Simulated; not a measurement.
# O4CrPr2, PBE +U: a self-consistent calculation at fixed positions

Program: an electronic-structure code (development build), plane waves with its own PAW datasets. The cell is a known structure type with other elements put in, at an estimated volume. It was generated, and needn't be a real material.

## Input

Lengths are in Å, energies in eV and positions fractional. Keys for the starting density, mixing and convergence are left out.

```yaml
crystal:
  lattice:
    - [0.0, 3.90876058, 0.0]
    - [3.90876058, 0.0, 0.0]
    - [1.95437979, 1.95437979, -6.03919226]
  atoms:
    - { symbol: O, position: [0.5, 0.0, 0.0], spin: 0.0 }
    - { symbol: O, position: [0.0, 0.5, 0.0], spin: 0.0 }
    - { symbol: O, position: [0.75, 0.25, 0.5], spin: 0.0 }
    - { symbol: O, position: [0.25, 0.75, 0.5], spin: 0.0 }
    - { symbol: Cr, position: [0.0, 0.0, 0.0], spin: 3.0 }
    - { symbol: Pr, position: [0.3531, 0.3531, 0.2938], spin: -2.0 }
    - { symbol: Pr, position: [0.6469, 0.6469, 0.7062], spin: -2.0 }
kpoints:
  mp_grid: { grid: [5, 5, 3], shift: [0.0, 0.0, 0.5] }
magnetization:
  spin_polarized: true
scf:
  occupations: { method: gaussian, width: 0.1115 }
hamiltonian:
  pseudopotentials: { kind: paw }
  xc: pbe
  hubbard:
    projectors: all-electron-ortho-atomic
    sites:
      - { species: Cr, l: d, u_eff: 2.5 }
      - { species: Pr, l: f, u_eff: 2.22 }
basis:
  ecutwfc: 420
```

## Result

- Free energy: -19524.0856 eV per cell, -2789.1551 eV per atom (its zero depends on the PAW datasets)
- Energy extrapolated to zero smearing: -19524.0856 eV per cell
- Valence electrons: 64
- k-points at the start of the run: 38 (the crystal's symmetry wasn't imposed)
- Spin: collinear
- Total spin moment of the cell: about 0.0 μB

Electrons near each atom are the smooth valence density's integral over a sphere (radii in Å: O 0.95, Cr 1.40, Pr 1.40). The spheres may overlap, only waves up to 11 Å⁻¹ are summed, and the values aren't ionic charges. The spin moments are the program's own, from other spheres that don't overlap.

| Atom | Electrons | Spin moment, μB |
|---|---|---|
| O 1 | 5.76 | 0.02 |
| O 2 | 5.76 | 0.02 |
| O 3 | 5.74 | 0.05 |
| O 4 | 5.74 | 0.05 |
| Cr 5 | 13.93 | 2.81 |
| Pr 6 | 10.56 | -1.84 |
| Pr 7 | 10.56 | -1.84 |

Long-wave Fourier components of the smooth valence density, as its integral over the cell times exp(-iG·r), in electrons:

| h k l | d, Å | Re | Im |
|---|---|---|---|
| 0 0 1 | 6.039 | 6.78 | 0.00 |
| 0 1 0 | 3.719 | 1.67 | 0.00 |
| 1 0 0 | 3.719 | 1.67 | 0.00 |
| 0 1 1 | 3.719 | 1.67 | 0.00 |
| 1 0 1 | 3.719 | 1.67 | 0.00 |
| 0 0 2 | 3.020 | 18.0 | 0.00 |
| 0 1 -1 | 2.804 | 18.5 | 0.01 |
| 1 0 -1 | 2.804 | 18.5 | -0.01 |
| 0 1 2 | 2.804 | 18.5 | 0.01 |
| 1 0 2 | 2.804 | 18.5 | -0.01 |
| 1 -1 0 | 2.764 | 1.69 | 0.02 |
| 1 1 1 | 2.764 | 1.65 | 0.00 |
| 1 1 0 | 2.513 | 6.04 | 0.00 |
| 1 -1 1 | 2.513 | 6.04 | 0.03 |

This state isn't known to be the ground state. An open f shell has many self-consistent states, and a run often ends in a higher one.
